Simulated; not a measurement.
# Cs2Tm2Zn2Te6, PBE: a self-consistent calculation at fixed positions

Program: an electronic-structure code (development build), plane waves with its own PAW datasets. The cell is strained, with displaced atoms. It was generated, and needn't be a real material.

## Input

Lengths are in Å, energies in eV and positions fractional. Keys for the starting density, mixing and convergence are left out.

```yaml
crystal:
  lattice:
    - [4.368824, -0.067892, -0.052991]
    - [2.314914, -8.030511, 0.026175]
    - [0.140376, 0.072587, -11.558604]
  atoms:
    - { symbol: Cs, position: [0.716814, 0.516444, 0.74272] }
    - { symbol: Cs, position: [0.236264, 0.501374, 0.254151] }
    - { symbol: Tm, position: [0.011355, 0.998918, 0.997306] }
    - { symbol: Tm, position: [0.968759, 0.002209, 0.494291] }
    - { symbol: Zn, position: [0.471409, 0.074043, 0.737589] }
    - { symbol: Zn, position: [0.576053, 0.918876, 0.250127] }
    - { symbol: Te, position: [0.391185, 0.236431, 0.941652] }
    - { symbol: Te, position: [0.605051, 0.752386, 0.450965] }
    - { symbol: Te, position: [0.613537, 0.758843, 0.050074] }
    - { symbol: Te, position: [0.41014, 0.23123, 0.553174] }
    - { symbol: Te, position: [0.043784, 0.879948, 0.751529] }
    - { symbol: Te, position: [0.937574, 0.107009, 0.254609] }
kpoints:
  mp_grid: { grid: [4, 3, 2], shift: [0.5, 0.0, 0.0] }
magnetization:
  spin_polarized: false
scf:
  occupations: { method: fermi_dirac }
  lower_state_search: "off"
hamiltonian:
  pseudopotentials: { kind: paw }
  xc: pbe
basis:
  ecutwfc: 420
```

## Result

- Free energy: -85693.1999 eV per cell, -7141.1000 eV per atom (its zero depends on the PAW datasets)
- Energy extrapolated to zero smearing: -85692.7728 eV per cell
- Valence electrons: 184
- k-points at the start of the run: 12
- Spin: not polarised

Electrons near each atom are the smooth valence density's integral over a sphere (radii in Å: Cs 1.40, Tm 1.40, Zn 1.40, Te 1.40). The spheres may overlap, only waves up to 11 Å⁻¹ are summed, and the values aren't ionic charges.

| Atom | Electrons |
|---|---|
| Cs 1 | 6.70 |
| Cs 2 | 6.70 |
| Tm 3 | 20.91 |
| Tm 4 | 20.96 |
| Zn 5 | 11.35 |
| Zn 6 | 11.29 |
| Te 7 | 14.20 |
| Te 8 | 14.20 |
| Te 9 | 14.22 |
| Te 10 | 14.31 |
| Te 11 | 14.25 |
| Te 12 | 14.27 |

Long-wave Fourier components of the smooth valence density, as its integral over the cell times exp(-iG·r), in electrons:

| h k l | d, Å | Re | Im |
|---|---|---|---|
| 0 0 1 | 11.555 | -1.99 | 0.69 |
| 0 1 0 | 7.993 | 74.0 | 2.18 |
| 0 1 -1 | 6.615 | -9.87 | 1.40 |
| 0 1 1 | 6.533 | 9.06 | 0.93 |
| 0 0 2 | 5.778 | 22.3 | 1.84 |
| 0 1 -2 | 4.713 | 14.6 | -1.79 |
| 0 1 2 | 4.653 | 15.3 | 0.40 |
| 1 1 0 | 4.247 | 7.94 | 6.81 |
| 1 0 0 | 4.178 | 2.23 | 7.47 |
| 1 1 1 | 4.013 | -14.1 | -4.98 |
| 0 2 0 | 3.997 | 13.4 | -3.60 |
| 1 0 1 | 3.963 | 16.0 | -8.52 |
| 1 1 -1 | 3.960 | 12.8 | -3.90 |
| 1 0 -1 | 3.896 | -11.7 | -2.42 |

This state isn't known to be the ground state.
